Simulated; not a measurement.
# Ca8Sn4, r2SCAN: a self-consistent calculation at fixed positions

Program: an electronic-structure code (development build), plane waves with its own PAW datasets. The cell is a known structure type with other elements put in, at an estimated volume. It was generated, and needn't be a real material.

## Input

Lengths are in Å, energies in eV and positions fractional. Keys for the starting density, mixing and convergence are left out.

```yaml
crystal:
  lattice:
    - [7.34914, 0.0, 0.0]
    - [0.0, 5.426039, 0.0]
    - [0.0, 0.0, 10.091808]
  atoms:
    - { symbol: Ca, position: [0.03433, 0.25, 0.70169] }
    - { symbol: Ca, position: [0.46567, 0.75, 0.20169] }
    - { symbol: Ca, position: [0.53433, 0.25, 0.79831] }
    - { symbol: Ca, position: [0.96567, 0.75, 0.29831] }
    - { symbol: Sn, position: [0.22444, 0.25, 0.38657] }
    - { symbol: Sn, position: [0.27556, 0.75, 0.88657] }
    - { symbol: Sn, position: [0.72444, 0.25, 0.11343] }
    - { symbol: Sn, position: [0.77556, 0.75, 0.61343] }
    - { symbol: Ca, position: [0.1739, 0.25, 0.06482] }
    - { symbol: Ca, position: [0.3261, 0.75, 0.56482] }
    - { symbol: Ca, position: [0.6739, 0.25, 0.43518] }
    - { symbol: Ca, position: [0.8261, 0.75, 0.93518] }
kpoints:
  mp_grid: { grid: [3, 4, 2], shift: [0.5, 0.0, 0.0] }
magnetization:
  spin_polarized: false
scf:
  occupations: { method: fermi_dirac, width: 0.1031 }
  lower_state_search: "off"
hamiltonian:
  pseudopotentials: { kind: paw }
  xc: r2scan
basis:
  ecutwfc: 500
```

## Result

- Free energy: -38736.4492 eV per cell, -3228.0374 eV per atom (its zero depends on the PAW datasets)
- Energy extrapolated to zero smearing: -38736.4150 eV per cell
- Valence electrons: 136
- k-points at the start of the run: 12
- Spin: not polarised

Electrons near each atom are the smooth valence density's integral over a sphere (radii in Å: Ca 1.40, Sn 1.40). The spheres may overlap, only waves up to 11 Å⁻¹ are summed, and the values aren't ionic charges.

| Atom | Electrons |
|---|---|
| Ca 1 | 8.32 |
| Ca 2 | 8.32 |
| Ca 3 | 8.32 |
| Ca 4 | 8.32 |
| Sn 5 | 12.27 |
| Sn 6 | 12.27 |
| Sn 7 | 12.27 |
| Sn 8 | 12.27 |
| Ca 9 | 8.36 |
| Ca 10 | 8.36 |
| Ca 11 | 8.36 |
| Ca 12 | 8.36 |

Long-wave Fourier components of the smooth valence density, as its integral over the cell times exp(-iG·r), in electrons:

| h k l | d, Å | Re | Im |
|---|---|---|---|
| 1 0 1 | 5.941 | -1.58 | 0.00 |
| 1 0 -1 | 5.941 | -1.58 | 0.00 |
| 0 0 2 | 5.046 | 2.61 | 0.00 |
| 0 1 1 | 4.779 | -12.6 | 0.00 |
| 0 1 -1 | 4.779 | 12.6 | 0.00 |
| 1 0 2 | 4.160 | 19.4 | 0.00 |
| 1 0 -2 | 4.160 | -19.4 | 0.00 |
| 1 1 1 | 4.006 | 10.0 | 0.00 |
| 1 1 -1 | 4.006 | 10.0 | 0.00 |
| 1 -1 1 | 4.006 | -10.0 | 0.00 |
| 1 -1 -1 | 4.006 | -10.0 | 0.00 |
| 2 0 0 | 3.675 | -27.9 | 0.00 |
| 2 0 1 | 3.453 | -5.68 | 0.00 |
| 2 0 -1 | 3.453 | 5.68 | 0.00 |

This state isn't known to be the ground state.
